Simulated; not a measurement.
# P2Ni2Y, a composed functional +U: a self-consistent calculation at fixed positions

Program: an electronic-structure code (development build), plane waves with its own PAW datasets. The cell is a slab in vacuum. It was generated, and needn't be a real material.

## Input

Lengths are in Å, energies in eV and positions fractional. Keys for the starting density, mixing and convergence are left out.

```yaml
crystal:
  lattice:
    - [3.858246, 0.0, 0.0]
    - [1.893908, -5.008816, 0.0]
    - [0.0, 0.0, 19.67922086]
  atoms:
    - { symbol: P, position: [0.336548, 0.323839, 0.45587963] }
    - { symbol: P, position: [0.553197, 0.892402, 0.49957969] }
    - { symbol: Ni, position: [0.735525, 0.544487, 0.43192767], spin: 2.0 }
    - { symbol: Ni, position: [0.164099, 0.680548, 0.52248381], spin: 2.0 }
    - { symbol: "Y", position: [0.853121, 0.253042, 0.56807233] }
kpoints:
  mp_grid: { grid: [5, 4, 1], shift: [0.0, 0.5, 0.0] }
magnetization:
  spin_polarized: true
scf:
  occupations: { method: methfessel_paxton, width: 0.0197 }
hamiltonian:
  pseudopotentials: { kind: paw }
  xc: { exchange: r2scan, correlation: pbesol }
  hubbard: { projectors: atomic, sites: [{ species: Ni, l: d, u_eff: 1.35 }] }
efield:
  axis: 3
  dipole_correction: true
basis:
  ecutwfc: 500
```

## Result

- Free energy: -17088.9267 eV per cell, -3417.7853 eV per atom (its zero depends on the PAW datasets)
- Energy extrapolated to zero smearing: -17088.9268 eV per cell
- Valence electrons: 57
- k-points at the start of the run: 10
- Spin: collinear
- Total spin moment of the cell: about -0.2 μB

Electrons near each atom are the smooth valence density's integral over a sphere (radii in Å: P 1.39, Ni 1.38, Y 1.40). The spheres may overlap, only waves up to 11 Å⁻¹ are summed, and the values aren't ionic charges. The spin moments are the program's own, from other spheres that don't overlap.

| Atom | Electrons | Spin moment, μB |
|---|---|---|
| P 1 | 4.81 | 0.01 |
| P 2 | 4.90 | 0.00 |
| Ni 3 | 17.79 | 0.15 |
| Ni 4 | 18.01 | 0.05 |
| Y 5 | 8.77 | -0.08 |

Long-wave Fourier components of the smooth valence density, as its integral over the cell times exp(-iG·r), in electrons:

| h k l | d, Å | Re | Im |
|---|---|---|---|
| 0 0 1 | 19.679 | -53.3 | -1.84 |
| 0 0 2 | 9.840 | 43.4 | 3.20 |
| 0 0 3 | 6.560 | -29.7 | -3.55 |
| 0 1 0 | 5.009 | -21.4 | 10.4 |
| 0 0 4 | 4.920 | 15.4 | 2.43 |
| 0 1 1 | 4.854 | 21.7 | -4.95 |
| 0 1 -1 | 4.854 | 17.7 | -16.3 |
| 0 1 2 | 4.464 | -18.3 | 1.20 |
| 0 1 -2 | 4.464 | -12.0 | 21.3 |
| 0 1 3 | 3.981 | 11.6 | 0.30 |
| 0 1 -3 | 3.981 | 5.86 | -23.9 |
| 0 0 5 | 3.936 | -3.07 | 0.23 |
| 1 0 0 | 3.609 | 6.40 | 5.48 |
| 1 1 0 | 3.592 | 6.76 | -4.64 |

This state isn't known to be the ground state.
